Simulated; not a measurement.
# O6Ba2Te2, a composed functional: a self-consistent calculation at fixed positions

Program: an electronic-structure code (development build), plane waves with its own PAW datasets. The cell is strained, with displaced atoms. It was generated, and needn't be a real material.

## Input

Lengths are in Å, energies in eV and positions fractional. Keys for the starting density, mixing and convergence are left out.

```yaml
crystal:
  lattice:
    - [4.581818, 0.001892, -0.043045]
    - [0.002428, 5.967218, 0.0948]
    - [-2.046909, 0.10789, 6.83507]
  atoms:
    - { symbol: O, position: [0.183029, 0.017004, 0.332119] }
    - { symbol: O, position: [0.824741, 0.511985, 0.675345] }
    - { symbol: O, position: [0.818446, 0.984258, 0.670946] }
    - { symbol: O, position: [0.178298, 0.487708, 0.308986] }
    - { symbol: O, position: [0.648416, 0.247388, 0.110108] }
    - { symbol: O, position: [0.350841, 0.748362, 0.900054] }
    - { symbol: Ba, position: [0.335234, 0.256595, 0.693917] }
    - { symbol: Ba, position: [0.675354, 0.740792, 0.305314] }
    - { symbol: Te, position: [0.055694, 0.240652, 0.145771] }
    - { symbol: Te, position: [0.917511, 0.740795, 0.840926] }
kpoints:
  mp_grid: { grid: [4, 3, 3], shift: [0.5, 0.5, 0.0] }
magnetization:
  spin_polarized: false
scf:
  occupations: { method: fermi_dirac }
  lower_state_search: "off"
hamiltonian:
  pseudopotentials: { kind: paw }
  xc: { exchange: { pbe: 0.44, b88: 0.56 }, correlation: vwn5 }
basis:
  ecutwfc: 420
```

## Result

- Free energy: -29619.2601 eV per cell, -2961.9260 eV per atom (its zero depends on the PAW datasets)
- Energy extrapolated to zero smearing: -29619.2601 eV per cell
- Valence electrons: 88
- k-points at the start of the run: 18
- Spin: not polarised

Electrons near each atom are the smooth valence density's integral over a sphere (radii in Å: O 0.95, Ba 1.40, Te 1.40). The spheres may overlap, only waves up to 11 Å⁻¹ are summed, and the values aren't ionic charges.

| Atom | Electrons |
|---|---|
| O 1 | 5.79 |
| O 2 | 5.82 |
| O 3 | 5.78 |
| O 4 | 5.75 |
| O 5 | 5.79 |
| O 6 | 5.71 |
| Ba 7 | 7.35 |
| Ba 8 | 7.36 |
| Te 9 | 15.10 |
| Te 10 | 15.06 |

Long-wave Fourier components of the smooth valence density, as the integral over the cell of the density times exp(-iG·r), in electrons:

| h k l | d, Å | Re | Im |
|---|---|---|---|
| 0 0 1 | 6.813 | 9.54 | 0.15 |
| 0 1 0 | 5.965 | -0.68 | -0.05 |
| 0 1 1 | 4.560 | -17.4 | -1.40 |
| 0 1 -1 | 4.419 | 16.2 | 0.27 |
| 1 0 0 | 4.377 | 18.6 | 1.87 |
| 1 0 -1 | 4.308 | 15.8 | 0.38 |
| 1 1 0 | 3.546 | -10.4 | -0.92 |
| 1 -1 0 | 3.512 | 10.1 | 0.02 |
| 1 -1 -1 | 3.509 | -21.1 | 0.84 |
| 1 1 -1 | 3.475 | 20.6 | 1.27 |
| 0 0 2 | 3.406 | -22.4 | -1.24 |
| 1 0 1 | 3.269 | -7.50 | -0.05 |
| 1 0 -2 | 3.183 | -18.1 | -0.01 |
| 0 1 2 | 2.999 | -27.7 | -1.33 |

This state isn't known to be the ground state.
